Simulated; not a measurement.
# MnCo2Sn, a composed functional: a self-consistent calculation at fixed positions

Program: an electronic-structure code (development build), plane waves with its own PAW datasets. The cell is a known structure type with other elements put in, at an estimated volume. It was generated, and needn't be a real material.

## Input

Lengths are in Å, energies in eV and positions fractional. Keys for the starting density, mixing and convergence are left out.

```yaml
crystal:
  lattice:
    - [0.0, 2.949359, 2.949359]
    - [2.949359, 0.0, 2.949359]
    - [2.949359, 2.949359, 0.0]
  atoms:
    - { symbol: Mn, position: [0.5, 0.5, 0.5], spin: 4.5 }
    - { symbol: Co, position: [0.25, 0.25, 0.25], spin: -3.0 }
    - { symbol: Co, position: [0.75, 0.75, 0.75], spin: 3.0 }
    - { symbol: Sn, position: [0.0, 0.0, 0.0] }
kpoints:
  mp_grid: { grid: [5, 5, 5], shift: [0, 0, 0] }
magnetization:
  spin_polarized: true
scf:
  occupations: { method: fermi_dirac }
hamiltonian:
  pseudopotentials: { kind: paw }
  xc: { preset: r2scan0, exx: 0.328 }
basis:
  ecutwfc: 500
```

## Result

- Free energy: -20197.2875 eV per cell, -5049.3219 eV per atom (its zero depends on the PAW datasets)
- Energy extrapolated to zero smearing: -20197.2852 eV per cell
- Valence electrons: 63
- k-points at the start of the run: 10
- Spin: collinear
- Total spin moment of the cell: about 4.2 μB

Electrons near each atom are the smooth valence density's integral over a sphere (radii in Å: Mn 1.40, Co 1.39, Sn 1.40). The spheres may overlap, only waves up to 11 Å⁻¹ are summed, and the values aren't ionic charges. The spin moments are the program's own, from other spheres that don't overlap.

| Atom | Electrons | Spin moment, μB |
|---|---|---|
| Mn 1 | 14.72 | 4.10 |
| Co 2 | 16.99 | -1.79 |
| Co 3 | 17.02 | 1.89 |
| Sn 4 | 12.96 | -0.01 |

Long-wave Fourier components of the smooth valence density, as its integral over the cell times exp(-iG·r), in electrons:

| h k l | d, Å | Re | Im |
|---|---|---|---|
| 0 0 1 | 3.406 | -2.09 | 0.01 |
| 0 1 0 | 3.406 | -2.09 | 0.01 |
| 1 0 0 | 3.406 | -2.09 | 0.01 |
| 1 1 1 | 3.406 | -2.09 | -0.01 |
| 0 1 1 | 2.949 | -6.70 | 0.00 |
| 1 0 1 | 2.949 | -6.70 | 0.00 |
| 1 1 0 | 2.949 | -6.70 | 0.00 |
| 0 1 -1 | 2.086 | 33.2 | 0.00 |
| 1 0 -1 | 2.086 | 33.2 | 0.00 |
| 1 1 2 | 2.086 | 33.2 | 0.00 |
| 1 2 1 | 2.086 | 33.2 | 0.00 |
| 1 -1 0 | 2.086 | 33.2 | 0.00 |
| 2 1 1 | 2.086 | 33.2 | 0.00 |
| 0 1 2 | 1.778 | -2.23 | 0.00 |

This state isn't known to be the ground state.
